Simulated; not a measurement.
# W4Hf2, revPBE with spin-orbit coupling: a self-consistent calculation at fixed positions

Program: an electronic-structure code (development build), plane waves with its own PAW datasets. The cell is strained, with displaced atoms. It was generated, and needn't be a real material.

## Input

Lengths are in Å, energies in eV and positions fractional. Keys for the starting density, mixing and convergence are left out.

```yaml
crystal:
  lattice:
    - [-0.01177, 3.734233, 3.77005]
    - [3.837952, -0.045872, 3.804152]
    - [3.896406, 3.826789, -0.104326]
  atoms:
    - { symbol: W, position: [0.626762, 0.612183, 0.628039] }
    - { symbol: W, position: [0.110959, 0.630017, 0.616762] }
    - { symbol: W, position: [0.645955, 0.624458, 0.117961] }
    - { symbol: W, position: [0.625465, 0.136847, 0.597044] }
    - { symbol: Hf, position: [0.9859, 0.023511, 0.004708] }
    - { symbol: Hf, position: [0.251803, 0.261731, 0.235832] }
kpoints:
  mp_grid: { grid: [4, 4, 4], shift: [0.5, 0.5, 0.5] }
magnetization:
  noncollinear: true
  spin_orbit: true
scf:
  occupations: { method: fermi_dirac }
hamiltonian:
  pseudopotentials: { kind: paw_fr }
  xc: revpbe
basis:
  ecutwfc: 420
```

## Result

- Free energy: -73172.2518 eV per cell, -12195.3753 eV per atom (its zero depends on the PAW datasets)
- Energy extrapolated to zero smearing: -73172.2025 eV per cell
- Valence electrons: 108
- k-points at the start of the run: 32
- Spin: spinor wavefunctions, with every site's spin moment under 0.01 μB

Electrons near each atom are the smooth valence density's integral over a sphere (radii in Å: W 1.40, Hf 1.40). The spheres may overlap, only waves up to 11 Å⁻¹ are summed, and the values aren't ionic charges.

| Atom | Electrons |
|---|---|
| W 1 | 12.64 |
| W 2 | 12.63 |
| W 3 | 12.57 |
| W 4 | 12.60 |
| Hf 5 | 23.87 |
| Hf 6 | 23.87 |

Long-wave Fourier components of the smooth valence density, as its integral over the cell times exp(-iG·r), in electrons:

| h k l | d, Å | Re | Im |
|---|---|---|---|
| 0 0 1 | 4.530 | 7.48 | -8.55 |
| 0 1 0 | 4.440 | 3.97 | -10.7 |
| 1 0 0 | 4.386 | 8.11 | -3.17 |
| 1 1 1 | 4.369 | 7.17 | 4.41 |
| 0 1 1 | 3.872 | -0.95 | -3.88 |
| 1 1 0 | 3.837 | -0.32 | 0.57 |
| 1 0 1 | 3.801 | 0.86 | -0.35 |
| 0 1 -1 | 2.751 | 32.5 | -2.56 |
| 1 0 -1 | 2.750 | 32.5 | 0.04 |
| 1 1 2 | 2.729 | 32.0 | 2.43 |
| 1 2 1 | 2.701 | 31.7 | -5.87 |
| 1 -1 0 | 2.697 | 31.7 | 2.05 |
| 2 1 1 | 2.653 | 31.7 | -2.35 |
| 0 1 2 | 2.356 | 20.3 | 18.6 |

This state isn't known to be the ground state.
